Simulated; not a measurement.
# O7As2Mg2, PBE: a self-consistent calculation at fixed positions

Program: an electronic-structure code (development build), plane waves with its own PAW datasets. The cell is strained, with displaced atoms. It was generated, and needn't be a real material.

## Input

Lengths are in Å, energies in eV and positions fractional. Keys for the starting density, mixing and convergence are left out.

```yaml
crystal:
  lattice:
    - [3.373172, 4.340892, -0.021044]
    - [3.264856, -4.25706, 0.020405]
    - [1.151931, 0.037062, -4.728139]
  atoms:
    - { symbol: O, position: [0.408643, 0.067355, 0.273253] }
    - { symbol: O, position: [0.937413, 0.603032, 0.70977] }
    - { symbol: O, position: [0.612826, 0.94, 0.701928] }
    - { symbol: O, position: [0.061425, 0.400904, 0.28475] }
    - { symbol: As, position: [0.244882, 0.231319, 0.125444] }
    - { symbol: As, position: [0.756845, 0.752445, 0.898156] }
    - { symbol: O, position: [0.39803, 0.399212, 0.765994] }
    - { symbol: O, position: [0.599811, 0.5908, 0.228549] }
    - { symbol: O, position: [0.008072, 0.00046, 0.014057] }
    - { symbol: Mg, position: [0.303036, 0.703657, 0.493015] }
    - { symbol: Mg, position: [0.707095, 0.306663, 0.492986] }
kpoints:
  mp_grid: { grid: [4, 4, 4], shift: [0.5, 0.5, 0.5] }
magnetization:
  spin_polarized: false
scf:
  occupations: { method: fermi_dirac, width: 0.0603 }
  lower_state_search: "off"
hamiltonian:
  pseudopotentials: { kind: paw }
  xc: pbe
basis:
  ecutwfc: 420
```

## Result

- Free energy: -17533.9694 eV per cell, -1593.9972 eV per atom (its zero depends on the PAW datasets)
- Energy extrapolated to zero smearing: -17533.9694 eV per cell
- Valence electrons: 92
- k-points at the start of the run: 32
- Spin: not polarised

Electrons near each atom are the smooth valence density's integral over a sphere (radii in Å: O 0.95, As 1.40, Mg 1.40). The spheres may overlap, only waves up to 11 Å⁻¹ are summed, and the values aren't ionic charges.

| Atom | Electrons |
|---|---|
| O 1 | 5.92 |
| O 2 | 5.82 |
| O 3 | 5.78 |
| O 4 | 5.81 |
| As 5 | 16.54 |
| As 6 | 16.18 |
| O 7 | 5.70 |
| O 8 | 5.80 |
| O 9 | 5.80 |
| Mg 10 | 9.33 |
| Mg 11 | 9.46 |

Long-wave Fourier components of the smooth valence density, as the integral over the cell of the density times exp(-iG·r), in electrons:

| h k l | d, Å | Re | Im |
|---|---|---|---|
| 1 0 0 | 5.214 | -6.05 | 0.45 |
| 0 1 0 | 5.104 | -6.03 | -0.20 |
| 0 0 1 | 4.728 | 3.48 | -2.69 |
| 1 -1 0 | 4.298 | 15.3 | -1.66 |
| 1 0 1 | 3.906 | -9.35 | 0.32 |
| 0 1 1 | 3.833 | -8.54 | -0.25 |
| 1 1 0 | 3.224 | -16.2 | -1.07 |
| 1 0 -1 | 3.202 | 24.9 | -0.20 |
| 1 -1 1 | 3.196 | 34.0 | -2.00 |
| 0 1 -1 | 3.192 | 25.9 | 1.36 |
| 1 -1 -1 | 3.165 | 35.5 | -1.19 |
| 1 1 1 | 3.017 | -34.0 | -0.35 |
| 2 -1 0 | 2.640 | 6.25 | -0.49 |
| 2 0 0 | 2.607 | -14.2 | 0.26 |

This state isn't known to be the ground state.
